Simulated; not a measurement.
# Pt4La2, a composed functional: a self-consistent calculation at fixed positions

Program: an electronic-structure code (development build), plane waves with its own PAW datasets. The cell is a known structure type with other elements put in, then strained and with its atoms displaced. It was generated, and needn't be a real material.

## Input

Lengths are in Å, energies in eV and positions fractional. Keys for the starting density, mixing and convergence are left out.

```yaml
crystal:
  lattice:
    - [0.035231, 3.769012, 3.722139]
    - [4.028774, -0.129937, 3.887307]
    - [3.893215, 3.798621, 0.005621]
  atoms:
    - { symbol: Pt, position: [0.577245, 0.619487, 0.620455] }
    - { symbol: Pt, position: [0.116263, 0.618819, 0.585558] }
    - { symbol: Pt, position: [0.602221, 0.651403, 0.120036] }
    - { symbol: Pt, position: [0.691487, 0.101194, 0.591481] }
    - { symbol: La, position: [0.012174, 0.979741, 0.004752] }
    - { symbol: La, position: [0.276834, 0.232855, 0.257662] }
kpoints:
  mp_grid: { grid: [3, 2, 2], shift: [0, 0, 0] }
magnetization:
  spin_polarized: false
scf:
  occupations: { method: fermi_dirac, width: 0.0653 }
hamiltonian:
  pseudopotentials: { kind: paw }
  xc: { exchange: pbesol, correlation: pbesol, exx: { coeff: 0.058 } }
basis:
  ecutwfc: 420
```

## Result

The hybrid ran on the mesh above. Its free energy and density were then corrected to a 4×4×4 mesh, by adding the change that a PBEsol run showed between the two meshes.

- Free energy: -61911.7170 eV per cell, -10318.6195 eV per atom (its zero depends on the PAW datasets)
- Valence electrons: 94
- k-points at the start of the run: 8
- Spin: not polarised

Electrons near each atom are the smooth valence density's integral over a sphere (radii in Å: Pt 1.40, La 1.40). The spheres may overlap, only waves up to 11 Å⁻¹ are summed, and the values aren't ionic charges.

| Atom | Electrons |
|---|---|
| Pt 1 | 17.19 |
| Pt 2 | 17.25 |
| Pt 3 | 17.19 |
| Pt 4 | 17.14 |
| La 5 | 8.36 |
| La 6 | 8.36 |

Long-wave Fourier components of the smooth valence density, as its integral over the cell times exp(-iG·r), in electrons:

| h k l | d, Å | Re | Im |
|---|---|---|---|
| 0 1 0 | 4.627 | -10.3 | 16.9 |
| 1 1 1 | 4.423 | -13.4 | -12.6 |
| 0 0 1 | 4.419 | -17.7 | 8.13 |
| 1 0 0 | 4.369 | -12.9 | 11.8 |
| 0 1 1 | 3.940 | 1.68 | -0.17 |
| 1 0 1 | 3.845 | -4.59 | 0.79 |
| 1 1 0 | 3.797 | 6.25 | 0.80 |
| 1 2 1 | 2.795 | 6.82 | -2.13 |
| 1 -1 0 | 2.786 | 7.34 | 9.39 |
| 0 1 -1 | 2.759 | 6.62 | 1.68 |
| 1 1 2 | 2.719 | 5.39 | 2.26 |
| 1 0 -1 | 2.676 | 4.25 | -2.82 |
| 2 1 1 | 2.648 | 7.60 | -13.6 |
| 0 2 1 | 2.418 | 6.04 | 21.6 |

This state isn't known to be the ground state.
